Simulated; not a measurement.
# N4Nb2Cr2CdCl2, r2SCAN: a self-consistent calculation at fixed positions

Program: an electronic-structure code (development build), plane waves with its own PAW datasets. The cell is a stack of two films. It was generated, and needn't be a real material.

## Input

Lengths are in Å, energies in eV and positions fractional. Keys for the starting density, mixing and convergence are left out.

```yaml
crystal:
  lattice:
    - [3.574485, 0.021512, -0.006044]
    - [0.047868, 7.881772, 0.001587]
    - [-0.014324, 0.00169, 8.227055]
  atoms:
    - { symbol: "N", position: [0.522362, 0.894128, 0.075631] }
    - { symbol: "N", position: [0.030619, 0.191385, 0.217853] }
    - { symbol: Nb, position: [0.52819, 0.220477, 0.081428] }
    - { symbol: Nb, position: [0.024081, 0.884556, 0.2217] }
    - { symbol: Cr, position: [0.559953, 0.644595, 0.075738] }
    - { symbol: Cr, position: [0.030441, 0.459749, 0.216326] }
    - { symbol: Cd, position: [0.878792, 0.622014, 0.796041] }
    - { symbol: "N", position: [0.872958, 0.115828, 0.517673] }
    - { symbol: "N", position: [0.839268, 0.627731, 0.508261] }
    - { symbol: Cl, position: [0.352485, 0.839988, 0.799565] }
    - { symbol: Cl, position: [0.358798, 0.398105, 0.802189] }
kpoints:
  mp_grid: { grid: [5, 3, 3], shift: [0.5, 0.0, 0.0] }
magnetization:
  spin_polarized: false
scf:
  occupations: { method: fermi_dirac }
  lower_state_search: "off"
hamiltonian:
  pseudopotentials: { kind: paw }
  xc: r2scan
basis:
  ecutwfc: 500
```

## Result

- Free energy: -27852.9243 eV per cell, -2532.0840 eV per atom (its zero depends on the PAW datasets)
- Energy extrapolated to zero smearing: -27852.7040 eV per cell
- Valence electrons: 108
- k-points at the start of the run: 23
- Spin: not polarised

Electrons near each atom are the smooth valence density's integral over a sphere (radii in Å: N 1.02, Nb 1.40, Cr 1.40, Cd 1.40, Cl 1.28). The spheres may overlap, only waves up to 11 Å⁻¹ are summed, and the values aren't ionic charges.

| Atom | Electrons |
|---|---|
| N 1 | 4.83 |
| N 2 | 4.79 |
| Nb 3 | 11.15 |
| Nb 4 | 11.02 |
| Cr 5 | 13.42 |
| Cr 6 | 13.08 |
| Cd 7 | 18.86 |
| N 8 | 4.08 |
| N 9 | 4.23 |
| Cl 10 | 6.26 |
| Cl 11 | 6.25 |

Long-wave Fourier components of the smooth valence density, as its integral over the cell times exp(-iG·r), in electrons:

| h k l | d, Å | Re | Im |
|---|---|---|---|
| 0 0 1 | 8.227 | 31.5 | -12.0 |
| 0 1 0 | 7.881 | -19.4 | 16.6 |
| 0 1 1 | 5.692 | -19.6 | -4.39 |
| 0 1 -1 | 5.690 | 5.41 | 15.5 |
| 0 0 2 | 4.114 | -21.6 | -16.5 |
| 0 2 0 | 3.941 | -1.88 | -13.4 |
| 0 1 2 | 3.647 | 5.72 | -10.5 |
| 0 1 -2 | 3.646 | 16.4 | -2.63 |
| 1 0 0 | 3.574 | 10.5 | 11.3 |
| 0 2 1 | 3.555 | 6.32 | -2.97 |
| 0 2 -1 | 3.553 | -19.2 | 2.26 |
| 1 0 -1 | 3.282 | -11.3 | 4.35 |
| 1 0 1 | 3.274 | -21.1 | -5.46 |
| 1 1 0 | 3.270 | -16.2 | -4.37 |

This state isn't known to be the ground state.
